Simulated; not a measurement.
# Ir4Ge8Tb4, PBE: a self-consistent calculation at fixed positions

Program: an electronic-structure code (development build), plane waves with its own PAW datasets. The cell is strained, with displaced atoms. It was generated, and needn't be a real material.

## Input

Lengths are in Å, energies in eV and positions fractional. Keys for the starting density, mixing and convergence are left out.

```yaml
crystal:
  lattice:
    - [0.165854, 0.301371, 9.210334]
    - [4.103964, 0.057754, 0.080163]
    - [2.077149, 7.949359, -4.292457]
  atoms:
    - { symbol: Ir, position: [0.414338, 0.36227, 0.271073] }
    - { symbol: Ir, position: [0.096758, 0.696479, 0.7003] }
    - { symbol: Ir, position: [0.618736, 0.665482, 0.698689] }
    - { symbol: Ir, position: [0.918385, 0.396557, 0.278142] }
    - { symbol: Ge, position: [0.669139, 0.176025, 0.614027] }
    - { symbol: Ge, position: [0.030698, 0.87611, 0.382036] }
    - { symbol: Ge, position: [0.372616, 0.846718, 0.413292] }
    - { symbol: Ge, position: [0.950148, 0.220493, 0.580736] }
    - { symbol: Ge, position: [0.571185, 0.380085, 0.133714] }
    - { symbol: Ge, position: [0.431657, 0.529975, 0.865028] }
    - { symbol: Tb, position: [0.272392, 0.976105, 0.010019] }
    - { symbol: Tb, position: [0.737076, 0.98014, 0.987714] }
    - { symbol: Ge, position: [0.120295, 0.38807, 0.161733] }
    - { symbol: Ge, position: [0.893844, 0.63031, 0.807614] }
    - { symbol: Tb, position: [0.711233, 0.786456, 0.395703] }
    - { symbol: Tb, position: [0.273647, 0.232791, 0.587185] }
kpoints:
  mp_grid: { grid: [3, 5, 3], shift: [0.5, 0.0, 0.0] }
magnetization:
  spin_polarized: false
scf:
  occupations: { method: fermi_dirac }
  lower_state_search: "off"
hamiltonian:
  pseudopotentials: { kind: paw }
  xc: pbe
basis:
  ecutwfc: 420
```

## Result

- Free energy: -121863.4340 eV per cell, -7616.4646 eV per atom (its zero depends on the PAW datasets)
- Energy extrapolated to zero smearing: -121861.7993 eV per cell
- Valence electrons: 256
- k-points at the start of the run: 23
- Spin: not polarised

Electrons near each atom are the smooth valence density's integral over a sphere (radii in Å: Ir 1.40, Ge 1.40, Tb 1.40). The spheres may overlap, only waves up to 11 Å⁻¹ are summed, and the values aren't ionic charges.

| Atom | Electrons |
|---|---|
| Ir 1 | 16.24 |
| Ir 2 | 16.22 |
| Ir 3 | 16.42 |
| Ir 4 | 16.35 |
| Ge 5 | 13.53 |
| Ge 6 | 13.59 |
| Ge 7 | 13.18 |
| Ge 8 | 13.44 |
| Ge 9 | 13.52 |
| Ge 10 | 13.23 |
| Tb 11 | 16.93 |
| Tb 12 | 16.87 |
| Ge 13 | 12.97 |
| Ge 14 | 13.22 |
| Tb 15 | 17.02 |
| Tb 16 | 16.94 |

Long-wave Fourier components of the smooth valence density, as its integral over the cell times exp(-iG·r), in electrons:

| h k l | d, Å | Re | Im |
|---|---|---|---|
| 1 0 0 | 8.219 | -3.23 | 4.04 |
| 0 0 1 | 8.056 | -21.9 | -1.99 |
| 1 0 -1 | 7.766 | -6.08 | -5.25 |
| 1 0 1 | 4.776 | -20.5 | -1.62 |
| 2 0 -1 | 4.595 | -24.1 | 12.2 |
| 1 0 -2 | 4.510 | -1.85 | -3.98 |
| 2 0 0 | 4.109 | -4.83 | 0.07 |
| 0 0 2 | 4.028 | -8.54 | -7.90 |
| 0 1 1 | 3.999 | -28.6 | -0.17 |
| 0 1 0 | 3.950 | -9.90 | 0.52 |
| 2 0 -2 | 3.883 | 2.09 | -5.36 |
| 1 1 0 | 3.796 | -10.2 | 3.57 |
| 1 -1 -1 | 3.696 | -4.31 | -4.19 |
| 1 1 1 | 3.504 | 2.07 | 13.6 |

This state isn't known to be the ground state.
